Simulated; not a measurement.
# In2Cs3ErCl12Na2, a composed functional +U: a self-consistent calculation at fixed positions

Program: an electronic-structure code (development build), plane waves with its own PAW datasets. The cell is a crystal's, with a point defect. It was generated, and needn't be a real material.

## Input

Lengths are in Å, energies in eV and positions fractional. Keys for the starting density, mixing and convergence are left out.

```yaml
crystal:
  lattice:
    - [-5.134683, -0.001333, 5.501657]
    - [4.682601, -0.069936, 5.049575]
    - [-0.068603, 10.611641, -0.071269]
  atoms:
    - { symbol: In, position: [0.991991, 0.996255, 0.513653], spin: 0.0 }
    - { symbol: In, position: [0.531607, 0.478051, 0.008648], spin: 0.0 }
    - { symbol: Cs, position: [0.045106, 0.493207, 0.249277], spin: 0.0 }
    - { symbol: Er, position: [0.526907, 0.984197, 0.762107], spin: 3.0 }
    - { symbol: Cs, position: [0.011141, 0.498177, 0.754604], spin: 0.0 }
    - { symbol: Cs, position: [0.4823, 0.9965, 0.273018], spin: 0.0 }
    - { symbol: Cl, position: [0.206559, 0.746482, 0.500143], spin: 0.0 }
    - { symbol: Cl, position: [0.721353, 0.266549, 0.001115], spin: 0.0 }
    - { symbol: Cl, position: [0.009435, 0.033556, 0.260992], spin: 0.0 }
    - { symbol: Cl, position: [0.522401, 0.483994, 0.766802], spin: 0.0 }
    - { symbol: Cl, position: [0.257651, 0.746192, 0.019993], spin: 0.0 }
    - { symbol: Cl, position: [0.757144, 0.261771, 0.504952], spin: 0.0 }
    - { symbol: Cl, position: [0.036028, 0.975652, 0.734441], spin: 0.0 }
    - { symbol: Cl, position: [0.513773, 0.46827, 0.228927], spin: 0.0 }
    - { symbol: Cl, position: [0.292887, 0.2931, 0.98091], spin: 0.0 }
    - { symbol: Cl, position: [0.79801, 0.732425, 0.494371], spin: 0.0 }
    - { symbol: Cl, position: [0.180205, 0.214393, 0.486709], spin: 0.0 }
    - { symbol: Cl, position: [0.73801, 0.722763, 0.045004], spin: 0.0 }
    - { symbol: Na, position: [0.986324, 0.950432, 0.015278], spin: 0.0 }
    - { symbol: Na, position: [0.480055, 0.499487, 0.492897], spin: 0.0 }
kpoints:
  mp_grid: { grid: [3, 3, 2], shift: [0.0, 0.0, 0.0] }
magnetization:
  spin_polarized: true
scf:
  occupations: { method: fermi_dirac }
hamiltonian:
  pseudopotentials: { kind: paw }
  xc:
    exchange: { pbe: { weight: 1.0, kappa: 0.517, mu: 0.1908 } }
    correlation: pbesol
  hubbard:
    projectors: all-electron-ortho-atomic
    sites: [{ species: Er, l: f, u_eff: 3.36 }]
total_charge: 2
basis:
  ecutwfc: 420
```

## Result

- Free energy: -56025.7456 eV per cell, -2801.2873 eV per atom (its zero depends on the PAW datasets)
- Energy extrapolated to zero smearing: -56025.5998 eV per cell
- Valence electrons: 175
- k-points at the start of the run: 10
- Spin: collinear
- Total spin moment of the cell: about 2.2 μB

Electrons near each atom are the smooth valence density's integral over a sphere (radii in Å: In 1.40, Cs 1.40, Er 1.40, Cl 1.28, Na 1.40). The spheres may overlap, only waves up to 11 Å⁻¹ are summed, and the values aren't ionic charges. The spin moments are the program's own, from other spheres that don't overlap.

| Atom | Electrons | Spin moment, μB |
|---|---|---|
| In 1 | 11.88 | 0.00 |
| In 2 | 12.18 | 0.00 |
| Cs 3 | 6.67 | 0.00 |
| Er 4 | 19.56 | 2.27 |
| Cs 5 | 6.66 | 0.00 |
| Cs 6 | 6.66 | 0.00 |
| Cl 7 | 6.30 | 0.00 |
| Cl 8 | 6.57 | 0.00 |
| Cl 9 | 6.14 | 0.00 |
| Cl 10 | 6.17 | 0.00 |
| Cl 11 | 6.16 | 0.00 |
| Cl 12 | 6.19 | 0.00 |
| Cl 13 | 6.23 | 0.00 |
| Cl 14 | 6.26 | 0.00 |
| Cl 15 | 6.24 | 0.00 |
| Cl 16 | 6.19 | 0.00 |
| Cl 17 | 6.34 | 0.00 |
| Cl 18 | 6.23 | 0.00 |
| Na 19 | 8.38 | 0.00 |
| Na 20 | 8.28 | 0.00 |

Eigenvalues of the Hubbard occupation matrices (spin up; spin down):

- Er 4 4f: 1.00 1.00 1.00 1.00 1.00 1.00 1.00; 0.00 0.00 0.74 1.00 1.00 1.00 1.00

Long-wave Fourier components of the smooth valence density, as its integral over the cell times exp(-iG·r), in electrons:

| h k l | d, Å | Re | Im |
|---|---|---|---|
| 0 0 1 | 10.610 | 0.83 | 9.22 |
| 1 0 0 | 7.506 | -9.27 | 2.76 |
| 0 1 0 | 6.868 | 8.49 | 1.05 |
| 1 0 1 | 6.130 | -21.2 | -7.85 |
| 1 0 -1 | 6.125 | -14.6 | 14.4 |
| 0 1 -1 | 5.817 | -9.70 | -12.8 |
| 0 1 1 | 5.715 | -12.7 | 13.6 |
| 0 0 2 | 5.305 | 21.8 | -1.74 |
| 1 1 0 | 5.259 | 24.0 | 5.33 |
| 1 -1 0 | 4.894 | 21.4 | -5.63 |
| 1 1 -1 | 4.739 | 1.09 | 16.0 |
| 1 1 1 | 4.685 | -2.66 | -7.69 |
| 1 -1 1 | 4.469 | -2.26 | -18.6 |
| 1 -1 -1 | 4.420 | 1.11 | 8.56 |

This state isn't known to be the ground state. An open f shell has many self-consistent states, and a run often ends in a higher one.
